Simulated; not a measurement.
# Ir4B4Cu4, PBE: a self-consistent calculation at fixed positions

Program: an electronic-structure code (development build), plane waves with its own PAW datasets. The cell is strained, with displaced atoms. It was generated, and needn't be a real material.

## Input

Lengths are in Å, energies in eV and positions fractional. Keys for the starting density, mixing and convergence are left out.

```yaml
crystal:
  lattice:
    - [-0.001748, 4.371496, 3.271087]
    - [0.010443, -4.365993, 3.263679]
    - [5.010387, -0.009709, -3.260701]
  atoms:
    - { symbol: Ir, position: [0.647663, 0.618138, 0.269938] }
    - { symbol: Ir, position: [0.344832, 0.367346, 0.694087] }
    - { symbol: Ir, position: [0.147272, 0.610978, 0.229112] }
    - { symbol: Ir, position: [0.381584, 0.898007, 0.760481] }
    - { symbol: B, position: [0.695747, 0.278911, 0.946995] }
    - { symbol: B, position: [0.337102, 0.720404, 0.032846] }
    - { symbol: B, position: [0.470768, 0.59851, 0.543008] }
    - { symbol: B, position: [0.062773, 0.950152, 0.464879] }
    - { symbol: Cu, position: [0.888342, 0.549651, 0.735471] }
    - { symbol: Cu, position: [0.803548, 0.150342, 0.273803] }
    - { symbol: Cu, position: [0.892499, 0.07382, 0.736036] }
    - { symbol: Cu, position: [0.27455, 0.117137, 0.244246] }
kpoints:
  mp_grid: { grid: [4, 4, 4], shift: [0.0, 0.5, 0.0] }
magnetization:
  spin_polarized: false
scf:
  occupations: { method: fermi_dirac }
  lower_state_search: "off"
hamiltonian:
  pseudopotentials: { kind: paw }
  xc: pbe
basis:
  ecutwfc: 420
```

## Result

- Free energy: -74866.4146 eV per cell, -6238.8679 eV per atom (its zero depends on the PAW datasets)
- Energy extrapolated to zero smearing: -74866.3692 eV per cell
- Valence electrons: 156
- k-points at the start of the run: 32
- Spin: not polarised

Electrons near each atom are the smooth valence density's integral over a sphere (radii in Å: Ir 1.40, B 1.15, Cu 1.40). The spheres may overlap, only waves up to 11 Å⁻¹ are summed, and the values aren't ionic charges.

| Atom | Electrons |
|---|---|
| Ir 1 | 16.27 |
| Ir 2 | 16.56 |
| Ir 3 | 16.48 |
| Ir 4 | 16.54 |
| B 5 | 3.21 |
| B 6 | 3.33 |
| B 7 | 3.66 |
| B 8 | 3.40 |
| Cu 9 | 18.66 |
| Cu 10 | 18.64 |
| Cu 11 | 18.73 |
| Cu 12 | 18.77 |

Long-wave Fourier components of the smooth valence density, as its integral over the cell times exp(-iG·r), in electrons:

| h k l | d, Å | Re | Im |
|---|---|---|---|
| 0 0 1 | 5.015 | -8.82 | -0.23 |
| 0 1 0 | 4.644 | 2.44 | -9.56 |
| 1 0 0 | 4.643 | 9.55 | -0.54 |
| 1 0 -1 | 4.642 | 2.91 | -8.09 |
| 0 1 -1 | 4.629 | 4.34 | 5.87 |
| 1 -1 0 | 4.369 | -2.42 | 2.29 |
| 1 -1 -1 | 3.299 | -8.86 | 0.24 |
| 1 -1 1 | 3.289 | -11.2 | -4.56 |
| 1 1 -1 | 3.267 | 0.28 | 3.61 |
| 0 1 1 | 2.821 | -3.89 | -1.28 |
| 1 0 1 | 2.819 | -6.63 | 3.93 |
| 1 0 -2 | 2.817 | -3.13 | -3.50 |
| 0 1 -2 | 2.812 | -5.51 | 3.21 |
| 1 1 0 | 2.741 | 3.44 | -7.96 |

This state isn't known to be the ground state.
